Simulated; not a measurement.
# F6Rb3Y, r2SCAN: a self-consistent calculation at fixed positions

Program: an electronic-structure code (development build), plane waves with its own PAW datasets. The cell is disordered. It was generated, and needn't be a real material.

## Input

Lengths are in Å, energies in eV and positions fractional. Keys for the starting density, mixing and convergence are left out.

```yaml
crystal:
  lattice:
    - [6.895348, -0.062016, -0.296408]
    - [-1.3904, 5.523054, -0.482897]
    - [1.021628, 0.203179, 5.601547]
  atoms:
    - { symbol: F, position: [0.115512, 0.390068, 0.993087] }
    - { symbol: F, position: [0.081227, 0.068755, 0.734823] }
    - { symbol: Rb, position: [0.895088, 0.076041, 0.318363] }
    - { symbol: Rb, position: [0.519327, 0.159056, 0.965803] }
    - { symbol: Rb, position: [0.35079, 0.457055, 0.534875] }
    - { symbol: F, position: [0.51504, 0.933619, 0.531064] }
    - { symbol: F, position: [0.189089, 0.846648, 0.162659] }
    - { symbol: F, position: [0.299296, 0.609293, 0.11403] }
    - { symbol: F, position: [0.505595, 0.811281, 0.24674] }
    - { symbol: "Y", position: [0.892993, 0.626816, 0.700112] }
kpoints:
  mp_grid: { grid: [3, 3, 3], shift: [0.0, 0.5, 0.5] }
magnetization:
  spin_polarized: false
scf:
  occupations: { method: gaussian, width: 0.0852 }
  lower_state_search: "off"
hamiltonian:
  pseudopotentials: { kind: paw }
  xc: r2scan
basis:
  ecutwfc: 500
```

## Result

- Free energy: -18545.9093 eV per cell, -1854.5909 eV per atom (its zero depends on the PAW datasets)
- Energy extrapolated to zero smearing: -18545.9015 eV per cell
- Valence electrons: 80
- k-points at the start of the run: 14
- Spin: not polarised

Electrons near each atom are the smooth valence density's integral over a sphere (radii in Å: F 0.96, Rb 1.40, Y 1.40). The spheres may overlap, only waves up to 11 Å⁻¹ are summed, and the values aren't ionic charges.

| Atom | Electrons |
|---|---|
| F 1 | 6.63 |
| F 2 | 6.66 |
| Rb 3 | 7.50 |
| Rb 4 | 7.48 |
| Rb 5 | 7.50 |
| F 6 | 6.69 |
| F 7 | 6.71 |
| F 8 | 6.60 |
| F 9 | 6.64 |
| Y 10 | 8.53 |

Long-wave Fourier components of the smooth valence density, as its integral over the cell times exp(-iG·r), in electrons:

| h k l | d, Å | Re | Im |
|---|---|---|---|
| 1 0 0 | 6.640 | -0.98 | -14.8 |
| 0 0 1 | 5.634 | 2.60 | -3.94 |
| 0 1 0 | 5.527 | 5.84 | 6.58 |
| 1 -1 0 | 4.856 | -5.32 | 12.8 |
| 1 0 1 | 4.570 | -1.56 | -0.72 |
| 0 1 -1 | 4.071 | -14.2 | 1.35 |
| 1 0 -1 | 4.066 | 9.63 | -18.1 |
| 1 -1 1 | 3.962 | 7.56 | 6.29 |
| 0 1 1 | 3.831 | 4.32 | -8.65 |
| 1 1 0 | 3.823 | -1.21 | 1.11 |
| 1 -1 -1 | 3.448 | -21.1 | -10.8 |
| 2 0 0 | 3.320 | 12.0 | 0.24 |
| 2 -1 0 | 3.203 | 19.4 | -7.25 |
| 1 1 1 | 3.202 | 1.09 | -9.56 |

This state isn't known to be the ground state.
